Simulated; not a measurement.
# Ho2Mn3Ag, a composed functional: a self-consistent calculation at fixed positions

Program: an electronic-structure code (development build), plane waves with its own PAW datasets. The cell is a crystal's, with a point defect. It was generated, and needn't be a real material.

## Input

Lengths are in Å, energies in eV and positions fractional. Keys for the starting density, mixing and convergence are left out.

```yaml
crystal:
  lattice:
    - [-0.016058, 3.84189, 3.791868]
    - [3.770672, 0.02482, 3.750991]
    - [3.839767, 3.870107, -0.044274]
  atoms:
    - { symbol: Ho, position: [0.988522, 0.980438, 0.007825] }
    - { symbol: Ho, position: [0.228373, 0.23446, 0.290588] }
    - { symbol: Mn, position: [0.616616, 0.637494, 0.638565] }
    - { symbol: Mn, position: [0.083548, 0.658587, 0.611778] }
    - { symbol: Ag, position: [0.636226, 0.648809, 0.104463] }
    - { symbol: Mn, position: [0.620556, 0.142957, 0.595232] }
kpoints:
  mp_grid: { grid: [4, 4, 4], shift: [0.0, 0.0, 0.0] }
magnetization:
  spin_polarized: false
scf:
  occupations: { method: gaussian, width: 0.0201 }
  lower_state_search: standard
hamiltonian:
  pseudopotentials: { kind: paw }
  xc: { exchange: r2scan, correlation: pbe }
basis:
  ecutwfc: 500
```

## Result

- Free energy: -41961.1549 eV per cell, -6993.5258 eV per atom (its zero depends on the PAW datasets)
- Energy extrapolated to zero smearing: -41961.1489 eV per cell
- Valence electrons: 106
- k-points at the start of the run: 36
- Spin: not polarised

Electrons near each atom are the smooth valence density's integral over a sphere (radii in Å: Ho 1.40, Mn 1.40, Ag 1.40). The spheres may overlap, only waves up to 11 Å⁻¹ are summed, and the values aren't ionic charges.

| Atom | Electrons |
|---|---|
| Ho 1 | 18.93 |
| Ho 2 | 18.94 |
| Mn 3 | 14.43 |
| Mn 4 | 14.46 |
| Ag 5 | 18.33 |
| Mn 6 | 14.42 |

Long-wave Fourier components of the smooth valence density, as its integral over the cell times exp(-iG·r), in electrons:

| h k l | d, Å | Re | Im |
|---|---|---|---|
| 0 0 1 | 4.462 | -3.31 | -1.68 |
| 1 0 0 | 4.418 | 1.12 | 7.17 |
| 1 1 1 | 4.393 | -0.85 | -2.72 |
| 0 1 0 | 4.355 | 1.79 | 8.22 |
| 1 0 1 | 3.843 | -2.62 | 4.56 |
| 0 1 1 | 3.812 | -3.88 | 6.59 |
| 1 1 0 | 3.793 | -2.95 | -3.05 |
| 1 1 2 | 2.725 | 22.1 | 4.11 |
| 1 0 -1 | 2.719 | 22.2 | 6.65 |
| 0 1 -1 | 2.700 | 22.5 | 9.74 |
| 2 1 1 | 2.699 | 27.1 | 0.36 |
| 1 -1 0 | 2.688 | 27.8 | -3.73 |
| 1 2 1 | 2.659 | 25.9 | 2.65 |
| 1 0 2 | 2.327 | 27.6 | 23.5 |

This state isn't known to be the ground state.
